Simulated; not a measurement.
# KF6FeRb2, LDA +U: a self-consistent calculation at fixed positions

Program: an electronic-structure code (development build), plane waves with its own PAW datasets. The cell is a known structure type with other elements put in, at an estimated volume. It was generated, and needn't be a real material.

## Input

Lengths are in Å, energies in eV and positions fractional. Keys for the starting density, mixing and convergence are left out.

```yaml
crystal:
  lattice:
    - [0.0, 4.36959553, 4.36959553]
    - [4.36959553, 0.0, 4.36959553]
    - [4.36959553, 4.36959553, 0.0]
  atoms:
    - { symbol: K, position: [0.5, 0.5, 0.5] }
    - { symbol: F, position: [0.776, 0.224, 0.224] }
    - { symbol: F, position: [0.224, 0.776, 0.224] }
    - { symbol: F, position: [0.224, 0.776, 0.776] }
    - { symbol: F, position: [0.776, 0.224, 0.776] }
    - { symbol: F, position: [0.224, 0.224, 0.776] }
    - { symbol: F, position: [0.776, 0.776, 0.224] }
    - { symbol: Fe, position: [0.0, 0.0, 0.0], spin: 4.0 }
    - { symbol: Rb, position: [0.25, 0.25, 0.25] }
    - { symbol: Rb, position: [0.75, 0.75, 0.75] }
kpoints:
  mp_grid: { grid: [4, 4, 4], shift: [0.0, 0.0, 0.0] }
magnetization:
  spin_polarized: true
scf:
  occupations: { method: fermi_dirac }
  lower_state_search: "off"
hamiltonian:
  pseudopotentials: { kind: paw }
  xc: lda
  hubbard:
    projectors: all-electron-ortho-atomic
    sites: [{ species: Fe, l: d, u_eff: 2.23 }]
basis:
  ecutwfc: 420
```

## Result

- Free energy: -17028.5790 eV per cell, -1702.8579 eV per atom (its zero depends on the PAW datasets)
- Energy extrapolated to zero smearing: -17028.5790 eV per cell
- Valence electrons: 85
- k-points at the start of the run: 8
- Spin: collinear
- Total spin moment of the cell: about 5.0 μB

Electrons near each atom are the smooth valence density's integral over a sphere (radii in Å: K 1.40, F 0.96, Fe 1.40, Rb 1.40). The spheres may overlap, only waves up to 11 Å⁻¹ are summed, and the values aren't ionic charges. The spin moments are the program's own, from other spheres that don't overlap.

| Atom | Electrons | Spin moment, μB |
|---|---|---|
| K 1 | 8.01 | 0.01 |
| F 2 | 6.68 | 0.11 |
| F 3 | 6.68 | 0.11 |
| F 4 | 6.68 | 0.11 |
| F 5 | 6.68 | 0.11 |
| F 6 | 6.68 | 0.11 |
| F 7 | 6.68 | 0.11 |
| Fe 8 | 15.91 | 3.94 |
| Rb 9 | 7.43 | 0.00 |
| Rb 10 | 7.43 | 0.00 |

Eigenvalues of the Hubbard occupation matrices (spin up; spin down):

- Fe 8 3d: 0.99 0.99 1.00 1.00 1.00; 0.11 0.11 0.11 0.24 0.24

Long-wave Fourier components of the smooth valence density, as its integral over the cell times exp(-iG·r), in electrons:

| h k l | d, Å | Re | Im |
|---|---|---|---|
| 0 0 1 | 5.046 | 12.9 | 0.00 |
| 0 1 0 | 5.046 | 12.9 | 0.00 |
| 1 0 0 | 5.046 | 12.9 | 0.00 |
| 1 1 1 | 5.046 | 12.9 | 0.00 |
| 0 1 1 | 4.370 | 21.0 | 0.00 |
| 1 0 1 | 4.370 | 21.0 | 0.00 |
| 1 1 0 | 4.370 | 21.0 | 0.00 |
| 1 2 1 | 3.090 | 15.1 | 0.00 |
| 2 1 1 | 3.090 | 15.1 | 0.00 |
| 0 1 -1 | 3.090 | 15.1 | 0.00 |
| 1 0 -1 | 3.090 | 15.1 | 0.00 |
| 1 1 2 | 3.090 | 15.1 | 0.00 |
| 1 -1 0 | 3.090 | 15.1 | 0.00 |
| 1 2 2 | 2.635 | 4.35 | 0.00 |

This state isn't known to be the ground state.
